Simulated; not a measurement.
# FeCo, PBEsol: a self-consistent calculation at fixed positions

Program: an electronic-structure code (development build), plane waves with its own PAW datasets. The cell is a known structure type with other elements put in, at an estimated volume. It was generated, and needn't be a real material.

## Input

Lengths are in Å, energies in eV and positions fractional. Keys for the starting density, mixing and convergence are left out.

```yaml
crystal:
  lattice:
    - [2.47934597, 0.0, 0.0]
    - [-1.23967298, 2.14717659, 0.0]
    - [0.0, 0.0, 4.01654047]
  atoms:
    - { symbol: Fe, position: [0.333333333, 0.666666667, 0.25], spin: 3.07, spin_axis: [0.0, 0.0, 1.0] }
    - { symbol: Co, position: [0.666666667, 0.333333333, 0.75], spin: 2.3, spin_axis: [0.86603, 0.0, -0.5] }
kpoints:
  mp_grid: { grid: [8, 8, 5], shift: [0.0, 0.0, 0.5] }
magnetization:
  noncollinear: true
  spin_orbit: false
scf:
  occupations: { method: methfessel_paxton, width: 0.0921 }
hamiltonian:
  pseudopotentials: { kind: paw }
  xc: pbesol
basis:
  ecutwfc: 420
```

## Result

The moments were held by a constraint that the input above leaves out: spin_locking {"lock_directions": true}.

- Free energy: -9541.5888 eV per cell, -4770.7944 eV per atom (its zero depends on the PAW datasets)
- Energy extrapolated to zero smearing: -9541.5891 eV per cell
- Valence electrons: 33
- k-points at the start of the run: 30
- Spin: spinor wavefunctions
- Total spin moment of the cell: about (0.5, 0.0, -0.1) μB

Electrons near each atom are the smooth valence density's integral over a sphere (radii in Å: Fe 1.40, Co 1.39). The spheres may overlap, only waves up to 11 Å⁻¹ are summed, and the values aren't ionic charges. The spin moments are the program's own, under a smooth weight round each atom that overlaps its neighbours', so an atom can show some of a neighbour's spin and they needn't add up to the total.

| Atom | Electrons | Spin moment (x, y, z), μB |
|---|---|---|
| Fe 1 | 16.23 | 0.00, 0.00, 0.17 |
| Co 2 | 17.10 | 0.54, 0.00, -0.31 |

Long-wave Fourier components of the smooth valence density, as its integral over the cell times exp(-iG·r), in electrons:

| h k l | d, Å | Re | Im |
|---|---|---|---|
| 0 0 1 | 4.016 | 0.00 | 1.10 |
| 0 1 0 | 2.147 | -9.50 | -1.03 |
| 1 0 0 | 2.147 | -9.50 | 1.03 |
| 1 -1 0 | 2.147 | -9.50 | -1.03 |
| 0 0 2 | 2.008 | -17.9 | 0.00 |
| 0 1 1 | 1.894 | 14.6 | -0.59 |
| 0 1 -1 | 1.894 | -14.6 | 0.59 |
| 1 0 1 | 1.894 | -14.6 | -0.59 |
| 1 0 -1 | 1.894 | 14.6 | 0.59 |
| 1 -1 1 | 1.894 | 14.6 | -0.59 |
| 1 -1 -1 | 1.894 | -14.6 | 0.59 |
| 0 1 2 | 1.467 | 6.28 | 0.99 |
| 0 1 -2 | 1.467 | 6.28 | 0.99 |
| 1 0 2 | 1.467 | 6.28 | -0.99 |
